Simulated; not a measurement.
# RbMn3N, LDA with spin-orbit coupling: a self-consistent calculation at fixed positions

Program: an electronic-structure code (development build), plane waves with its own PAW datasets. The cell is a known structure type with other elements put in, at an estimated volume. It was generated, and needn't be a real material.

## Input

Lengths are in Å, energies in eV and positions fractional. Keys for the starting density, mixing and convergence are left out.

```yaml
crystal:
  lattice:
    - [4.5837848, 0.0, 0.0]
    - [0.0, 4.5837848, 0.0]
    - [0.0, 0.0, 4.5837848]
  atoms:
    - { symbol: Rb, position: [0.0, 0.0, 0.0] }
    - { symbol: Mn, position: [0.0, 0.5, 0.5], spin: 4.5, spin_axis: [0.0, 0.0, 1.0] }
    - { symbol: Mn, position: [0.5, 0.0, 0.5], spin: -4.5, spin_axis: [0.0, 0.0, 1.0] }
    - { symbol: Mn, position: [0.5, 0.5, 0.0], spin: 4.5, spin_axis: [0.0, 0.0, 1.0] }
    - { symbol: "N", position: [0.5, 0.5, 0.5] }
kpoints:
  mp_grid: { grid: [4, 4, 4], shift: [0.5, 0.5, 0.5] }
magnetization:
  noncollinear: true
  spin_orbit: true
scf:
  occupations: { method: fermi_dirac }
hamiltonian:
  pseudopotentials: { kind: paw_fr }
  xc: lda
basis:
  ecutwfc: 420
```

## Result

- Free energy: -15063.0020 eV per cell, -3012.6004 eV per atom (its zero depends on the PAW datasets)
- Energy extrapolated to zero smearing: -15062.9087 eV per cell
- Valence electrons: 59
- k-points at the start of the run: 8
- Spin: spinor wavefunctions
- Total spin moment of the cell: about (0.0, 0.0, 3.9) μB

Electrons near each atom are the smooth valence density's integral over a sphere (radii in Å: Rb 1.40, Mn 1.40, N 1.02). The spheres may overlap, only waves up to 11 Å⁻¹ are summed, and the values aren't ionic charges. The spin moments are the program's own, under a smooth weight round each atom that overlaps its neighbours', so an atom can show some of a neighbour's spin and they needn't add up to the total.

| Atom | Electrons | Spin moment (x, y, z), μB |
|---|---|---|
| Rb 1 | 7.59 | 0.00, 0.00, 0.00 |
| Mn 2 | 13.98 | 0.00, 0.00, 3.43 |
| Mn 3 | 13.99 | 0.00, 0.00, -3.39 |
| Mn 4 | 13.98 | 0.00, 0.00, 3.43 |
| N 5 | 4.60 | 0.00, 0.00, 0.06 |

Long-wave Fourier components of the smooth valence density, as its integral over the cell times exp(-iG·r), in electrons:

| h k l | d, Å | Re | Im |
|---|---|---|---|
| 0 0 1 | 4.584 | -10.6 | 0.00 |
| 0 1 0 | 4.584 | -10.6 | 0.00 |
| 1 0 0 | 4.584 | -10.6 | 0.00 |
| 0 1 1 | 3.241 | -2.73 | 0.00 |
| 0 1 -1 | 3.241 | -2.73 | 0.00 |
| 1 0 1 | 3.241 | -2.73 | 0.00 |
| 1 0 -1 | 3.241 | -2.73 | 0.00 |
| 1 1 0 | 3.241 | -2.72 | 0.00 |
| 1 -1 0 | 3.241 | -2.72 | 0.00 |
| 1 1 1 | 2.646 | 29.0 | 0.00 |
| 1 1 -1 | 2.646 | 29.0 | 0.00 |
| 1 -1 1 | 2.646 | 29.0 | 0.00 |
| 1 -1 -1 | 2.646 | 29.0 | 0.00 |
| 0 0 2 | 2.292 | 30.8 | 0.00 |

A later search on this cell and these settings reached a lower state, so the state above isn't the ground state.
